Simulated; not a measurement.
# F6CoZn, r2SCAN: a self-consistent calculation at fixed positions

Program: an electronic-structure code (development build), plane waves with its own PAW datasets. The cell is a known structure type with other elements put in, at an estimated volume. It was generated, and needn't be a real material.

## Input

Lengths are in Å, energies in eV and positions fractional. Keys for the starting density, mixing and convergence are left out.

```yaml
crystal:
  lattice:
    - [2.410822, 4.175661, 0.0]
    - [-2.410822, 4.175661, 0.0]
    - [0.0, -2.783774, 4.445001]
  atoms:
    - { symbol: F, position: [0.244, 0.624, 0.775] }
    - { symbol: F, position: [0.907, 0.244, 0.775] }
    - { symbol: F, position: [0.624, 0.907, 0.775] }
    - { symbol: F, position: [0.756, 0.376, 0.225] }
    - { symbol: F, position: [0.093, 0.756, 0.225] }
    - { symbol: F, position: [0.376, 0.093, 0.225] }
    - { symbol: Co, position: [0.0, 0.0, 0.0] }
    - { symbol: Zn, position: [0.5, 0.5, 0.5] }
kpoints:
  mp_grid: { grid: [5, 5, 4], shift: [0.5, 0.5, 0.0] }
magnetization:
  spin_polarized: false
scf:
  occupations: { method: gaussian, width: 0.0381 }
  lower_state_search: "off"
hamiltonian:
  pseudopotentials: { kind: paw }
  xc: r2scan
basis:
  ecutwfc: 500
```

## Result

- Free energy: -13315.0659 eV per cell, -1664.3832 eV per atom (its zero depends on the PAW datasets)
- Energy extrapolated to zero smearing: -13315.0610 eV per cell
- Valence electrons: 71
- k-points at the start of the run: 51
- Spin: not polarised

Electrons near each atom are the smooth valence density's integral over a sphere (radii in Å: F 0.96, Co 1.39, Zn 1.40). The spheres may overlap, only waves up to 11 Å⁻¹ are summed, and the values aren't ionic charges.

| Atom | Electrons |
|---|---|
| F 1 | 6.72 |
| F 2 | 6.72 |
| F 3 | 6.72 |
| F 4 | 6.72 |
| F 5 | 6.72 |
| F 6 | 6.72 |
| Co 7 | 18.63 |
| Zn 8 | 11.56 |

Long-wave Fourier components of the smooth valence density, as its integral over the cell times exp(-iG·r), in electrons:

| h k l | d, Å | Re | Im |
|---|---|---|---|
| 0 0 1 | 4.445 | 10.4 | 0.00 |
| 1 1 -1 | 3.985 | 6.29 | 0.00 |
| 0 1 0 | 3.985 | 6.29 | 0.00 |
| 1 0 0 | 3.985 | 6.29 | 0.00 |
| 0 1 -1 | 3.539 | 25.3 | 0.00 |
| 1 0 -1 | 3.539 | 25.3 | 0.00 |
| 1 1 0 | 3.539 | 25.3 | 0.00 |
| 1 1 -2 | 2.605 | 16.8 | 0.00 |
| 0 1 1 | 2.605 | 16.8 | 0.00 |
| 1 0 1 | 2.605 | 16.8 | 0.00 |
| 1 2 -1 | 2.411 | 4.53 | 0.00 |
| 1 -1 0 | 2.411 | 4.53 | 0.00 |
| 2 1 -1 | 2.411 | 4.53 | 0.00 |
| 0 1 -2 | 2.248 | 2.59 | 0.00 |

This state isn't known to be the ground state.
